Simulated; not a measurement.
# BaSnAg2S4, a composed functional: a self-consistent calculation at fixed positions

Program: an electronic-structure code (development build), plane waves with its own PAW datasets. The cell is strained, with displaced atoms. It was generated, and needn't be a real material.

## Input

Lengths are in Å, energies in eV and positions fractional. Keys for the starting density, mixing and convergence are left out.

```yaml
crystal:
  lattice:
    - [-3.544015, 3.85784, 3.396504]
    - [3.510402, -3.912977, 3.426849]
    - [3.611313, 3.972067, -3.4618]
  atoms:
    - { symbol: Ba, position: [0.991969, 0.993148, 0.999407] }
    - { symbol: Sn, position: [0.514584, 0.025919, 0.50051] }
    - { symbol: Ag, position: [0.218906, 0.508832, 0.72168] }
    - { symbol: Ag, position: [0.786655, 0.491547, 0.28757] }
    - { symbol: S, position: [0.524442, 0.396651, 0.538404] }
    - { symbol: S, position: [0.862966, 0.998691, 0.475612] }
    - { symbol: S, position: [0.475271, 0.98384, 0.851603] }
    - { symbol: S, position: [0.116724, 0.591724, 0.141317] }
kpoints:
  mp_grid: { grid: [4, 4, 4], shift: [0.5, 0.0, 0.5] }
magnetization:
  spin_polarized: false
scf:
  occupations: { method: fermi_dirac }
  lower_state_search: "off"
hamiltonian:
  pseudopotentials: { kind: paw }
  xc: { exchange: { b88: 0.79, rpbe: 0.21 }, correlation: lda }
basis:
  ecutwfc: 420
```

## Result

- Free energy: -31147.8381 eV per cell, -3893.4798 eV per atom (its zero depends on the PAW datasets)
- Energy extrapolated to zero smearing: -31147.8379 eV per cell
- Valence electrons: 86
- k-points at the start of the run: 32
- Spin: not polarised

Electrons near each atom are the smooth valence density's integral over a sphere (radii in Å: Ba 1.40, Sn 1.40, Ag 1.40, S 1.32). The spheres may overlap, only waves up to 11 Å⁻¹ are summed, and the values aren't ionic charges.

| Atom | Electrons |
|---|---|
| Ba 1 | 7.37 |
| Sn 2 | 12.60 |
| Ag 3 | 18.07 |
| Ag 4 | 18.06 |
| S 5 | 5.55 |
| S 6 | 5.50 |
| S 7 | 5.48 |
| S 8 | 5.44 |

Long-wave Fourier components of the smooth valence density, as the integral over the cell of the density times exp(-iG·r), in electrons:

| h k l | d, Å | Re | Im |
|---|---|---|---|
| 0 0 1 | 5.312 | -14.8 | 0.79 |
| 1 -1 0 | 5.224 | -16.2 | 0.05 |
| 0 1 -1 | 5.185 | 1.02 | 1.67 |
| 1 0 0 | 5.102 | -0.34 | 1.62 |
| 1 0 -1 | 4.950 | -12.7 | 0.29 |
| 0 1 0 | 4.903 | -13.4 | -1.22 |
| 1 -1 1 | 3.914 | -19.3 | 2.08 |
| 1 -1 -1 | 3.560 | 31.5 | 1.03 |
| 1 1 -1 | 3.411 | 30.0 | -2.49 |
| 0 1 -2 | 3.106 | 34.9 | -8.78 |
| 1 -2 1 | 3.059 | 32.5 | -7.78 |
| 1 0 1 | 3.059 | 34.8 | -10.4 |
| 2 -1 0 | 3.036 | 33.3 | 7.01 |
| 1 0 -2 | 2.961 | 1.83 | 6.57 |

This state isn't known to be the ground state.
